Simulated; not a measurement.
# CsCrP2S7, a composed functional: a self-consistent calculation at fixed positions

Program: an electronic-structure code (development build), plane waves with its own PAW datasets. The cell matches entry 2228057 of the Crystallography Open Database, at 1.047 times its volume per atom.

## Input

Lengths are in Å, energies in eV and positions fractional. Keys for the starting density, mixing and convergence are left out.

```yaml
crystal:
  lattice:
    - [4.359967, 4.84711, 0.0]
    - [4.359967, -4.84711, 0.0]
    - [0.903312, 0.0, -6.795367]
  atoms:
    - { symbol: Cs, position: [0.89716, 0.10284, 0.0] }
    - { symbol: Cr, position: [0.48837, 0.51163, 0.5] }
    - { symbol: P, position: [0.94007, 0.66113, 0.5753] }
    - { symbol: P, position: [0.33887, 0.05993, 0.4247] }
    - { symbol: S, position: [0.67587, 0.64289, 0.7663] }
    - { symbol: S, position: [0.35711, 0.32413, 0.2337] }
    - { symbol: S, position: [0.84387, 0.52393, 0.3352] }
    - { symbol: S, position: [0.47607, 0.15613, 0.6648] }
    - { symbol: S, position: [0.17438, 0.54942, 0.7166] }
    - { symbol: S, position: [0.45058, 0.82562, 0.2834] }
    - { symbol: S, position: [0.0073, 0.9927, 0.5] }
kpoints:
  mp_grid: { grid: [3, 3, 3], shift: [0.0, 0.0, 0.5] }
magnetization:
  spin_polarized: false
scf:
  occupations: { method: fermi_dirac, width: 0.0783 }
  lower_state_search: "off"
hamiltonian:
  pseudopotentials: { kind: paw }
  xc: { exchange: { rpw86: 0.3, slater: 0.7 }, correlation: pbe }
basis:
  ecutwfc: 420
```

## Result

- Free energy: -16418.9323 eV per cell, -1492.6302 eV per atom (its zero depends on the PAW datasets)
- Energy extrapolated to zero smearing: -16418.8197 eV per cell
- Valence electrons: 75
- k-points at the start of the run: 10
- Spin: not polarised

Electrons near each atom are the smooth valence density's integral over a sphere (radii in Å: Cs 1.40, Cr 1.40, P 1.39, S 1.32). The spheres may overlap, only waves up to 11 Å⁻¹ are summed, and the values aren't ionic charges.

| Atom | Electrons |
|---|---|
| Cs 1 | 6.65 |
| Cr 2 | 13.29 |
| P 3 | 5.42 |
| P 4 | 5.42 |
| S 5 | 5.35 |
| S 6 | 5.35 |
| S 7 | 5.34 |
| S 8 | 5.34 |
| S 9 | 5.37 |
| S 10 | 5.37 |
| S 11 | 5.39 |

Long-wave Fourier components of the smooth valence density, as its integral over the cell times exp(-iG·r), in electrons:

| h k l | d, Å | Re | Im |
|---|---|---|---|
| 0 0 1 | 6.795 | -24.2 | 0.00 |
| 0 1 0 | 6.452 | -10.6 | 0.91 |
| 1 0 0 | 6.452 | -10.6 | -0.91 |
| 0 1 1 | 4.927 | 8.85 | -8.59 |
| 1 0 1 | 4.927 | 8.85 | 8.59 |
| 1 -1 0 | 4.847 | 14.8 | -3.06 |
| 0 1 -1 | 4.465 | 14.0 | -2.10 |
| 1 0 -1 | 4.465 | 14.0 | 2.10 |
| 1 1 0 | 4.322 | 5.43 | 0.00 |
| 1 -1 1 | 3.946 | -8.86 | 9.76 |
| 1 -1 -1 | 3.946 | -8.86 | 9.76 |
| 1 1 1 | 3.886 | -10.1 | 0.00 |
| 1 1 -1 | 3.447 | 1.07 | 0.00 |
| 0 0 2 | 3.398 | 4.38 | 0.00 |

This state isn't known to be the ground state.
